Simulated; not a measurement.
# Ir2BaO6, a composed functional: a self-consistent calculation at fixed positions

Program: an electronic-structure code (development build), plane waves with its own PAW datasets. The cell is a crystal's, with a point defect. It was generated, and needn't be a real material.

## Input

Lengths are in Å, energies in eV and positions fractional. Keys for the starting density, mixing and convergence are left out.

```yaml
crystal:
  lattice:
    - [8.355341, 0.030847, 0.217223]
    - [0.015423, 4.079622, 0.012247]
    - [0.108611, 0.012247, 4.224707]
  atoms:
    - { symbol: Ir, position: [0.00467, 0.00162, 0.987506] }
    - { symbol: Ir, position: [0.496045, 0.003106, 0.002744] }
    - { symbol: Ba, position: [0.749718, 0.498856, 0.517109] }
    - { symbol: O, position: [0.245875, 0.986186, 0.015325] }
    - { symbol: O, position: [0.74695, 0.986605, 0.9999] }
    - { symbol: O, position: [0.99259, 0.490295, 0.005676] }
    - { symbol: O, position: [0.503344, 0.493654, 0.9977] }
    - { symbol: O, position: [0.000174, 0.010093, 0.505274] }
    - { symbol: O, position: [0.502966, 0.990606, 0.505381] }
kpoints:
  mp_grid: { grid: [2, 5, 4], shift: [0.0, 0.5, 0.0] }
magnetization:
  spin_polarized: false
scf:
  occupations: { method: gaussian, width: 0.0285 }
  lower_state_search: "off"
hamiltonian:
  pseudopotentials: { kind: paw }
  xc: { exchange: { pbe: 0.42, rpbe: 0.58 }, correlation: pbe }
total_charge: 2
basis:
  ecutwfc: 420
```

## Result

- Free energy: -33258.7814 eV per cell, -3695.4202 eV per atom (its zero depends on the PAW datasets)
- Energy extrapolated to zero smearing: -33258.7797 eV per cell
- Valence electrons: 78
- k-points at the start of the run: 22
- Spin: not polarised

Electrons near each atom are the smooth valence density's integral over a sphere (radii in Å: Ir 1.40, Ba 1.40, O 0.95). The spheres may overlap, only waves up to 11 Å⁻¹ are summed, and the values aren't ionic charges.

| Atom | Electrons |
|---|---|
| Ir 1 | 15.58 |
| Ir 2 | 15.55 |
| Ba 3 | 7.28 |
| O 4 | 5.35 |
| O 5 | 5.52 |
| O 6 | 5.48 |
| O 7 | 5.48 |
| O 8 | 5.42 |
| O 9 | 5.42 |

Long-wave Fourier components of the smooth valence density, as its integral over the cell times exp(-iG·r), in electrons:

| h k l | d, Å | Re | Im |
|---|---|---|---|
| 1 0 0 | 8.347 | 0.01 | 7.96 |
| 0 0 1 | 4.220 | 29.1 | 1.12 |
| 2 0 0 | 4.173 | 29.0 | -0.54 |
| 0 1 0 | 4.080 | 28.8 | -0.08 |
| 1 0 1 | 3.847 | -0.99 | -4.23 |
| 1 0 -1 | 3.690 | 0.96 | -5.62 |
| 1 1 0 | 3.676 | 0.07 | -5.92 |
| 1 -1 0 | 3.655 | 0.00 | -4.70 |
| 2 0 1 | 3.047 | 14.2 | 0.77 |
| 0 1 1 | 2.942 | 13.5 | 0.27 |
| 2 1 0 | 2.928 | 13.6 | -2.32 |
| 0 1 -1 | 2.925 | 13.3 | -0.18 |
| 2 -1 0 | 2.907 | 13.3 | 0.59 |
| 2 0 -1 | 2.894 | 13.1 | -0.92 |

This state isn't known to be the ground state.
